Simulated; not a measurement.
# SmNi5, r2SCAN: a self-consistent calculation at fixed positions

Program: an electronic-structure code (development build), plane waves with its own PAW datasets. The cell is a known structure type with other elements put in, at an estimated volume. It was generated, and needn't be a real material.

## Input

Lengths are in Å, energies in eV and positions fractional. Keys for the starting density, mixing and convergence are left out.

```yaml
crystal:
  lattice:
    - [4.95281, 0.0, 0.0]
    - [-2.476405, 4.28926, 0.0]
    - [0.0, 0.0, 3.925018]
  atoms:
    - { symbol: Sm, position: [0.0, 0.0, 0.0] }
    - { symbol: Ni, position: [0.3333, 0.6667, 0.0] }
    - { symbol: Ni, position: [0.6666, 0.3333, 0.0] }
    - { symbol: Ni, position: [0.5, 0.0, 0.5] }
    - { symbol: Ni, position: [0.5, 0.5, 0.5] }
    - { symbol: Ni, position: [0.0, 0.5, 0.5] }
kpoints:
  mp_grid: { grid: [4, 4, 5], shift: [0.0, 0.0, 0.5] }
magnetization:
  spin_polarized: false
scf:
  occupations: { method: fermi_dirac, width: 0.0214 }
hamiltonian:
  pseudopotentials: { kind: paw }
  xc: r2scan
basis:
  ecutwfc: 500
```

## Result

- Free energy: -37480.5787 eV per cell, -6246.7631 eV per atom (its zero depends on the PAW datasets)
- Energy extrapolated to zero smearing: -37480.5612 eV per cell
- Valence electrons: 106
- k-points at the start of the run: 42 (the crystal's symmetry wasn't imposed)
- Spin: not polarised

Electrons near each atom are the smooth valence density's integral over a sphere (radii in Å: Sm 1.40, Ni 1.38). The spheres may overlap, only waves up to 11 Å⁻¹ are summed, and the values aren't ionic charges.

| Atom | Electrons |
|---|---|
| Sm 1 | 13.71 |
| Ni 2 | 17.91 |
| Ni 3 | 17.91 |
| Ni 4 | 17.89 |
| Ni 5 | 17.89 |
| Ni 6 | 17.89 |

Long-wave Fourier components of the smooth valence density, as its integral over the cell times exp(-iG·r), in electrons:

| h k l | d, Å | Re | Im |
|---|---|---|---|
| 0 1 0 | 4.289 | -19.7 | 0.00 |
| 1 0 0 | 4.289 | -19.8 | 0.00 |
| 1 -1 0 | 4.289 | -19.8 | 0.00 |
| 0 0 1 | 3.925 | -4.32 | 0.00 |
| 0 1 1 | 2.896 | 8.35 | 0.00 |
| 0 1 -1 | 2.896 | 8.36 | 0.00 |
| 1 0 1 | 2.896 | 8.34 | 0.00 |
| 1 0 -1 | 2.896 | 8.34 | 0.00 |
| 1 -1 1 | 2.896 | 8.34 | 0.00 |
| 1 -1 -1 | 2.896 | 8.34 | 0.00 |
| 1 1 0 | 2.476 | 19.1 | 0.01 |
| 1 -2 0 | 2.476 | 19.1 | 0.01 |
| 2 -1 0 | 2.476 | 19.1 | 0.02 |
| 0 2 0 | 2.145 | 27.8 | 0.00 |

This state isn't known to be the ground state.
